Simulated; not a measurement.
# Ba3V2O8, LDA: a self-consistent calculation at fixed positions

Program: an electronic-structure code (development build), plane waves with its own PAW datasets. The cell is strained, with displaced atoms. It was generated, and needn't be a real material.

## Input

Lengths are in Å, energies in eV and positions fractional. Keys for the starting density, mixing and convergence are left out.

```yaml
crystal:
  lattice:
    - [2.89057363, 1.7285126, 7.1845061]
    - [-2.9525182, 1.66634813, 7.22435809]
    - [-0.0848083, -3.31279878, 7.18513305]
  atoms:
    - { symbol: Ba, position: [0.99274439, 0.02767136, 0.99375617] }
    - { symbol: Ba, position: [0.81275755, 0.7686331, 0.81529102] }
    - { symbol: Ba, position: [0.20939714, 0.21119836, 0.2183419] }
    - { symbol: V, position: [0.56422233, 0.59644441, 0.63563521] }
    - { symbol: V, position: [0.40116629, 0.42134929, 0.39808716] }
    - { symbol: O, position: [0.67583164, 0.66576162, 0.65767611] }
    - { symbol: O, position: [0.29627185, 0.36396475, 0.33629811] }
    - { symbol: O, position: [0.71119905, 0.2913669, 0.70386868] }
    - { symbol: O, position: [0.72272304, 0.71630057, 0.27374609] }
    - { symbol: O, position: [0.25344328, 0.71358283, 0.72026344] }
    - { symbol: O, position: [0.2741586, 0.74154709, 0.2817273] }
    - { symbol: O, position: [0.73067194, 0.28956092, 0.27542347] }
    - { symbol: O, position: [0.27776736, 0.28819159, 0.72213678] }
kpoints:
  mp_grid: { grid: [4, 4, 4], shift: [0.5, 0.0, 0.5] }
magnetization:
  spin_polarized: false
scf:
  occupations: { method: fermi_dirac }
hamiltonian:
  pseudopotentials: { kind: paw }
  xc: lda
basis:
  ecutwfc: 420
```

## Result

- Free energy: -27515.4831 eV per cell, -2116.5756 eV per atom (its zero depends on the PAW datasets)
- Energy extrapolated to zero smearing: -27515.4831 eV per cell
- Valence electrons: 104
- k-points at the start of the run: 32
- Spin: not polarised

Electrons near each atom are the smooth valence density's integral over a sphere (radii in Å: Ba 1.40, V 1.40, O 0.95). The spheres may overlap, only waves up to 11 Å⁻¹ are summed, and the values aren't ionic charges.

| Atom | Electrons |
|---|---|
| Ba 1 | 7.32 |
| Ba 2 | 7.32 |
| Ba 3 | 7.33 |
| V 4 | 16.97 |
| V 5 | 16.68 |
| O 6 | 5.97 |
| O 7 | 5.77 |
| O 8 | 5.86 |
| O 9 | 5.63 |
| O 10 | 5.82 |
| O 11 | 5.82 |
| O 12 | 5.76 |
| O 13 | 5.82 |

Long-wave Fourier components of the smooth valence density, as its integral over the cell times exp(-iG·r), in electrons:

| h k l | d, Å | Re | Im |
|---|---|---|---|
| 1 1 1 | 7.197 | 3.70 | 0.33 |
| 1 0 0 | 4.949 | -16.8 | -2.45 |
| 0 1 0 | 4.888 | -22.6 | 0.94 |
| 0 0 1 | 4.871 | -17.5 | 1.08 |
| 0 1 1 | 4.621 | 8.58 | -1.60 |
| 1 1 0 | 4.558 | 11.1 | -0.17 |
| 1 0 1 | 4.510 | 8.39 | 1.46 |
| 1 2 1 | 3.697 | -16.8 | -1.01 |
| 2 1 1 | 3.690 | -16.1 | -1.27 |
| 1 1 2 | 3.658 | -19.2 | 0.38 |
| 2 2 2 | 3.599 | -26.4 | 0.48 |
| 1 2 2 | 3.307 | 25.2 | -4.86 |
| 2 2 1 | 3.284 | 21.1 | -2.15 |
| 2 1 2 | 3.243 | 22.8 | -3.70 |

This state isn't known to be the ground state.
